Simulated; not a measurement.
# SrMo, a composed functional: a self-consistent calculation at fixed positions

Program: an electronic-structure code (development build), plane waves with its own PAW datasets. The cell is a known structure type with other elements put in, at an estimated volume. It was generated, and needn't be a real material.

## Input

Lengths are in Å, energies in eV and positions fractional. Keys for the starting density, mixing and convergence are left out.

```yaml
crystal:
  lattice:
    - [0.0, 2.82736375, 2.82736375]
    - [2.82736375, 0.0, 2.82736375]
    - [2.82736375, 2.82736375, 0.0]
  atoms:
    - { symbol: Sr, position: [0.0, 0.0, 0.0] }
    - { symbol: Mo, position: [0.5, 0.5, 0.5] }
kpoints:
  mp_grid: { grid: [6, 6, 6], shift: [0.0, 0.0, 0.0] }
magnetization:
  spin_polarized: false
scf:
  occupations: { method: fermi_dirac }
  lower_state_search: "off"
hamiltonian:
  pseudopotentials: { kind: paw }
  xc:
    exchange: { pbe: { weight: 1.0, kappa: 0.626, mu: 0.2364 } }
    correlation: { pbe: { weight: 1.0, beta: 0.0395 } }
basis:
  ecutwfc: 420
```

## Result

- Free energy: -8528.7627 eV per cell, -4264.3814 eV per atom (its zero depends on the PAW datasets)
- Energy extrapolated to zero smearing: -8528.6969 eV per cell
- Valence electrons: 24
- k-points at the start of the run: 16
- Spin: not polarised

Electrons near each atom are the smooth valence density's integral over a sphere (radii in Å: Sr 1.40, Mo 1.40). The spheres may overlap, only waves up to 11 Å⁻¹ are summed, and the values aren't ionic charges.

| Atom | Electrons |
|---|---|
| Sr 1 | 8.52 |
| Mo 2 | 12.64 |

Long-wave Fourier components of the smooth valence density, as its integral over the cell times exp(-iG·r), in electrons:

| h k l | d, Å | Re | Im |
|---|---|---|---|
| 0 1 0 | 3.265 | -3.28 | 0.00 |
| 1 0 0 | 3.265 | -3.28 | 0.00 |
| 1 1 1 | 3.265 | -3.28 | 0.00 |
| 0 0 1 | 3.265 | -3.28 | 0.00 |
| 0 1 1 | 2.827 | 11.5 | 0.00 |
| 1 0 1 | 2.827 | 11.5 | 0.00 |
| 1 1 0 | 2.827 | 11.5 | 0.00 |
| 0 1 -1 | 1.999 | 6.73 | 0.00 |
| 1 0 -1 | 1.999 | 6.73 | 0.00 |
| 1 1 2 | 1.999 | 6.73 | 0.00 |
| 1 2 1 | 1.999 | 6.73 | 0.00 |
| 1 -1 0 | 1.999 | 6.73 | 0.00 |
| 2 1 1 | 1.999 | 6.73 | 0.00 |
| 1 2 2 | 1.705 | -1.79 | 0.00 |

This state isn't known to be the ground state.
